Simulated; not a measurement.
# C2H6, r2SCAN: a self-consistent calculation at fixed positions

Program: an electronic-structure code (development build), plane waves with its own PAW datasets. The system is an isolated atom, molecule or cluster in a periodic box.

## Input

Lengths are in Å, energies in eV and positions fractional. Keys for the starting density, mixing and convergence are left out.

```yaml
crystal:
  lattice:
    - [14.609751, 0.0, 0.0]
    - [0.0, 13.737205, 0.0]
    - [0.0, 0.0, 14.334774]
  atoms:
    - { symbol: C, position: [0.544739918, 0.505850667, 0.51792419] }
    - { symbol: C, position: [0.450869082, 0.526155219, 0.468636443] }
    - { symbol: H, position: [0.553423059, 0.430956351, 0.527260679] }
    - { symbol: H, position: [0.594781889, 0.539013481, 0.479045692] }
    - { symbol: H, position: [0.539015427, 0.541023487, 0.58700877] }
    - { symbol: H, position: [0.430580475, 0.454765766, 0.448762689] }
    - { symbol: H, position: [0.405218111, 0.558081726, 0.511926652] }
    - { symbol: H, position: [0.464016305, 0.569043649, 0.41299123] }
kpoints:
  mp_grid: { grid: [1, 1, 1], shift: [0.0, 0.0, 0.0] }
magnetization:
  spin_polarized: false
scf:
  occupations: { method: fixed }
  lower_state_search: "off"
hamiltonian:
  pseudopotentials: { kind: paw }
  xc: r2scan
basis:
  ecutwfc: 500
```

## Result

- Free energy: -600.0356 eV per cell, -75.0044 eV per atom (its zero depends on the PAW datasets)
- Valence electrons: 14
- k-points at the start of the run: 1
- Spin: not polarised

Electrons near each atom are the smooth valence density's integral over a sphere (radii in Å: C 1.06, H 0.66). The spheres may overlap, only waves up to 11 Å⁻¹ are summed, and the values aren't ionic charges.

| Atom | Electrons |
|---|---|
| C 1 | 4.70 |
| C 2 | 4.80 |
| H 3 | 0.94 |
| H 4 | 0.97 |
| H 5 | 0.87 |
| H 6 | 0.92 |
| H 7 | 0.99 |
| H 8 | 0.99 |

Long-wave Fourier components of the smooth valence density, as its integral over the cell times exp(-iG·r), in electrons:

| h k l | d, Å | Re | Im |
|---|---|---|---|
| 1 0 0 | 14.610 | -12.8 | -0.18 |
| 0 0 1 | 14.335 | -13.2 | -0.52 |
| 0 1 0 | 13.737 | -13.3 | 1.34 |
| 1 0 1 | 10.232 | 11.5 | 0.61 |
| 1 0 -1 | 10.232 | 12.8 | -0.32 |
| 1 1 0 | 10.008 | 12.5 | -1.07 |
| 1 -1 0 | 10.008 | 11.9 | 1.35 |
| 0 1 1 | 9.918 | 12.8 | -0.75 |
| 0 1 -1 | 9.918 | 12.4 | -1.70 |
| 1 1 1 | 8.206 | -11.3 | 0.53 |
| 1 1 -1 | 8.206 | -12.3 | 1.46 |
| 1 -1 1 | 8.206 | -10.5 | -1.60 |
| 1 -1 -1 | 8.206 | -12.1 | -0.83 |
| 2 0 0 | 7.305 | 9.73 | 0.27 |

This state isn't known to be the ground state.
